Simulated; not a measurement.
# Na2B2Pt2, a composed functional: a self-consistent calculation at fixed positions

Program: an electronic-structure code (development build), plane waves with its own PAW datasets. The cell is a known structure type with other elements put in, at an estimated volume. It was generated, and needn't be a real material.

## Input

Lengths are in Å, energies in eV and positions fractional. Keys for the starting density, mixing and convergence are left out.

```yaml
crystal:
  lattice:
    - [3.875993, 0.0, 0.0]
    - [0.0, 3.875993, 0.0]
    - [0.0, 0.0, 6.913304]
  atoms:
    - { symbol: Na, position: [0.25, 0.25, 0.618] }
    - { symbol: Na, position: [0.75, 0.75, 0.382] }
    - { symbol: B, position: [0.25, 0.25, 0.217] }
    - { symbol: B, position: [0.75, 0.75, 0.783] }
    - { symbol: Pt, position: [0.75, 0.25, 0.0] }
    - { symbol: Pt, position: [0.25, 0.75, 0.0] }
kpoints:
  mp_grid: { grid: [3, 3, 2], shift: [0, 0, 0] }
magnetization:
  spin_polarized: false
scf:
  occupations: { method: fermi_dirac, width: 0.0165 }
hamiltonian:
  pseudopotentials: { kind: paw }
  xc:
    exchange: pbe
    correlation: pbe
    exx: [{ coeff: 0.245, omega: 1.024 }, { coeff: 0.06 }]
basis:
  ecutwfc: 420
```

## Result

The hybrid ran on the mesh above. Its free energy and density were then corrected to a 5×5×3 mesh, by adding the change that a PBE run showed between the two meshes.

- Free energy: -28332.1356 eV per cell, -4722.0226 eV per atom (its zero depends on the PAW datasets)
- Valence electrons: 60
- k-points at the start of the run: 6
- Spin: not polarised

Electrons near each atom are the smooth valence density's integral over a sphere (radii in Å: Na 1.40, B 1.15, Pt 1.40). The spheres may overlap, only waves up to 11 Å⁻¹ are summed, and the values aren't ionic charges.

| Atom | Electrons |
|---|---|
| Na 1 | 8.30 |
| Na 2 | 8.30 |
| B 3 | 2.34 |
| B 4 | 2.34 |
| Pt 5 | 16.98 |
| Pt 6 | 16.98 |

Long-wave Fourier components of the smooth valence density, as its integral over the cell times exp(-iG·r), in electrons:

| h k l | d, Å | Re | Im |
|---|---|---|---|
| 0 0 1 | 6.913 | 21.3 | 0.00 |
| 0 0 2 | 3.457 | 22.4 | 0.00 |
| 0 1 1 | 3.381 | 6.37 | 0.00 |
| 0 1 -1 | 3.381 | -6.37 | 0.00 |
| 1 0 1 | 3.381 | 6.37 | 0.00 |
| 1 0 -1 | 3.381 | -6.37 | 0.00 |
| 1 1 0 | 2.741 | 4.72 | 0.00 |
| 1 -1 0 | 2.741 | -4.72 | 0.00 |
| 0 1 2 | 2.580 | -12.9 | 0.00 |
| 0 1 -2 | 2.580 | 12.9 | 0.00 |
| 1 0 2 | 2.580 | -12.9 | 0.00 |
| 1 0 -2 | 2.580 | 12.9 | 0.00 |
| 1 1 1 | 2.548 | 27.0 | 0.00 |
| 1 1 -1 | 2.548 | 27.0 | 0.00 |

This state isn't known to be the ground state.
